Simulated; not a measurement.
# GaMn3NAu3Mg3, a composed functional: a self-consistent calculation at fixed positions

Program: an electronic-structure code (development build), plane waves with its own PAW datasets. The cell is a stack of two films. It was generated, and needn't be a real material.

## Input

Lengths are in Å, energies in eV and positions fractional. Keys for the starting density, mixing and convergence are left out.

```yaml
crystal:
  lattice:
    - [3.470325, 0.021763, -0.15817]
    - [-0.021763, -3.546194, 0.014432]
    - [-0.584704, -0.053352, 13.670581]
  atoms:
    - { symbol: Ga, position: [0.120954, 0.250051, 0.262386] }
    - { symbol: Mn, position: [0.592246, 0.2256, 0.09429] }
    - { symbol: Mn, position: [0.122076, 0.730779, 0.08767] }
    - { symbol: Mn, position: [0.615007, 0.747692, 0.266308] }
    - { symbol: "N", position: [0.613148, 0.761571, 0.090392] }
    - { symbol: Au, position: [0.133384, 0.166894, 0.433086] }
    - { symbol: Au, position: [0.135144, 0.125728, 0.6287] }
    - { symbol: Au, position: [0.143942, 0.162601, 0.838301] }
    - { symbol: Mg, position: [0.638159, 0.675017, 0.524251] }
    - { symbol: Mg, position: [0.672404, 0.61079, 0.732757] }
    - { symbol: Mg, position: [0.618367, 0.694142, 0.935438] }
kpoints:
  mp_grid: { grid: [5, 5, 2], shift: [0.0, 0.0, 0.0] }
magnetization:
  spin_polarized: false
scf:
  occupations: { method: fermi_dirac }
  lower_state_search: "off"
hamiltonian:
  pseudopotentials: { kind: paw }
  xc: { exchange: rpbe, correlation: lda }
basis:
  ecutwfc: 420
```

## Result

- Free energy: -61589.9953 eV per cell, -5599.0905 eV per atom (its zero depends on the PAW datasets)
- Energy extrapolated to zero smearing: -61589.8056 eV per cell
- Valence electrons: 150
- k-points at the start of the run: 26
- Spin: not polarised

Electrons near each atom are the smooth valence density's integral over a sphere (radii in Å: Ga 1.40, Mn 1.40, N 1.02, Au 1.40, Mg 1.40). The spheres may overlap, only waves up to 11 Å⁻¹ are summed, and the values aren't ionic charges.

| Atom | Electrons |
|---|---|
| Ga 1 | 12.46 |
| Mn 2 | 15.84 |
| Mn 3 | 15.95 |
| Mn 4 | 14.43 |
| N 5 | 5.62 |
| Au 6 | 18.02 |
| Au 7 | 18.00 |
| Au 8 | 17.98 |
| Mg 9 | 9.09 |
| Mg 10 | 9.08 |
| Mg 11 | 9.23 |

Long-wave Fourier components of the smooth valence density, as its integral over the cell times exp(-iG·r), in electrons:

| h k l | d, Å | Re | Im |
|---|---|---|---|
| 0 0 1 | 13.630 | 4.69 | -9.22 |
| 0 0 2 | 6.815 | -2.83 | -11.7 |
| 0 0 3 | 4.543 | -8.06 | -5.98 |
| 0 1 0 | 3.546 | 11.7 | -8.41 |
| 1 0 0 | 3.460 | 6.22 | -11.1 |
| 0 1 1 | 3.438 | -0.53 | 15.5 |
| 1 0 -1 | 3.427 | -16.2 | 1.70 |
| 0 1 -1 | 3.426 | -12.6 | 10.9 |
| 0 0 4 | 3.407 | -7.15 | -17.1 |
| 1 0 1 | 3.285 | -8.67 | 15.2 |
| 1 0 -2 | 3.201 | -9.06 | -6.16 |
| 0 1 2 | 3.155 | 10.4 | 6.65 |
| 0 1 -2 | 3.136 | -6.91 | 3.88 |
| 1 0 2 | 2.981 | 2.95 | 6.23 |

This state isn't known to be the ground state.
